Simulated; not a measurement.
# Fe9Th3, r2SCAN: a self-consistent calculation at fixed positions

Program: an electronic-structure code (development build), plane waves with its own PAW datasets. The cell is a known structure type with other elements put in, at an estimated volume. It was generated, and needn't be a real material.

## Input

Lengths are in Å, energies in eV and positions fractional. Keys for the starting density, mixing and convergence are left out.

```yaml
crystal:
  lattice:
    - [5.12575, 0.0, 0.0]
    - [-2.562875, 4.439031, 0.0]
    - [0.0, -2.959351, 8.317023]
  atoms:
    - { symbol: Fe, position: [0.5, 0.0, 0.5] }
    - { symbol: Fe, position: [0.333, 0.666, 0.999] }
    - { symbol: Fe, position: [0.667, 0.334, 0.001] }
    - { symbol: Th, position: [0.0, 0.0, 0.0] }
    - { symbol: Fe, position: [0.582, 0.664, 0.246] }
    - { symbol: Fe, position: [0.582, 0.164, 0.246] }
    - { symbol: Fe, position: [0.082, 0.664, 0.246] }
    - { symbol: Fe, position: [0.418, 0.336, 0.754] }
    - { symbol: Fe, position: [0.918, 0.336, 0.754] }
    - { symbol: Fe, position: [0.418, 0.836, 0.754] }
    - { symbol: Th, position: [0.141, 0.282, 0.423] }
    - { symbol: Th, position: [0.859, 0.718, 0.577] }
kpoints:
  mp_grid: { grid: [4, 4, 2], shift: [0.0, 0.0, 0.5] }
magnetization:
  spin_polarized: false
scf:
  occupations: { method: fermi_dirac, width: 0.0101 }
  lower_state_search: "off"
hamiltonian:
  pseudopotentials: { kind: paw }
  xc: r2scan
basis:
  ecutwfc: 500
```

## Result

- Free energy: -80098.9129 eV per cell, -6674.9094 eV per atom (its zero depends on the PAW datasets)
- Energy extrapolated to zero smearing: -80098.9072 eV per cell
- Valence electrons: 180
- k-points at the start of the run: 10
- Spin: not polarised

Electrons near each atom are the smooth valence density's integral over a sphere (radii in Å: Fe 1.40, Th 1.40). The spheres may overlap, only waves up to 11 Å⁻¹ are summed, and the values aren't ionic charges.

| Atom | Electrons |
|---|---|
| Fe 1 | 15.91 |
| Fe 2 | 15.84 |
| Fe 3 | 15.84 |
| Th 4 | 8.61 |
| Fe 5 | 15.90 |
| Fe 6 | 15.90 |
| Fe 7 | 15.90 |
| Fe 8 | 15.90 |
| Fe 9 | 15.90 |
| Fe 10 | 15.90 |
| Th 11 | 8.78 |
| Th 12 | 8.78 |

Long-wave Fourier components of the smooth valence density, as its integral over the cell times exp(-iG·r), in electrons:

| h k l | d, Å | Re | Im |
|---|---|---|---|
| 0 0 1 | 8.317 | 9.63 | 0.00 |
| 0 1 -1 | 4.370 | -35.2 | 0.00 |
| 1 0 0 | 4.370 | -35.2 | 0.00 |
| 1 -1 0 | 4.370 | -35.2 | 0.00 |
| 1 0 -1 | 4.182 | -9.98 | 0.00 |
| 0 1 0 | 4.182 | -9.97 | 0.00 |
| 1 -1 1 | 4.182 | -9.98 | 0.00 |
| 0 0 2 | 4.159 | -26.1 | 0.00 |
| 0 1 -2 | 3.617 | 7.57 | 0.00 |
| 1 0 1 | 3.617 | 7.57 | 0.00 |
| 1 -1 -1 | 3.617 | 7.57 | 0.00 |
| 0 1 1 | 3.317 | -1.98 | 0.00 |
| 1 0 -2 | 3.317 | -1.97 | 0.00 |
| 1 -1 2 | 3.317 | -1.97 | 0.00 |

This state isn't known to be the ground state.
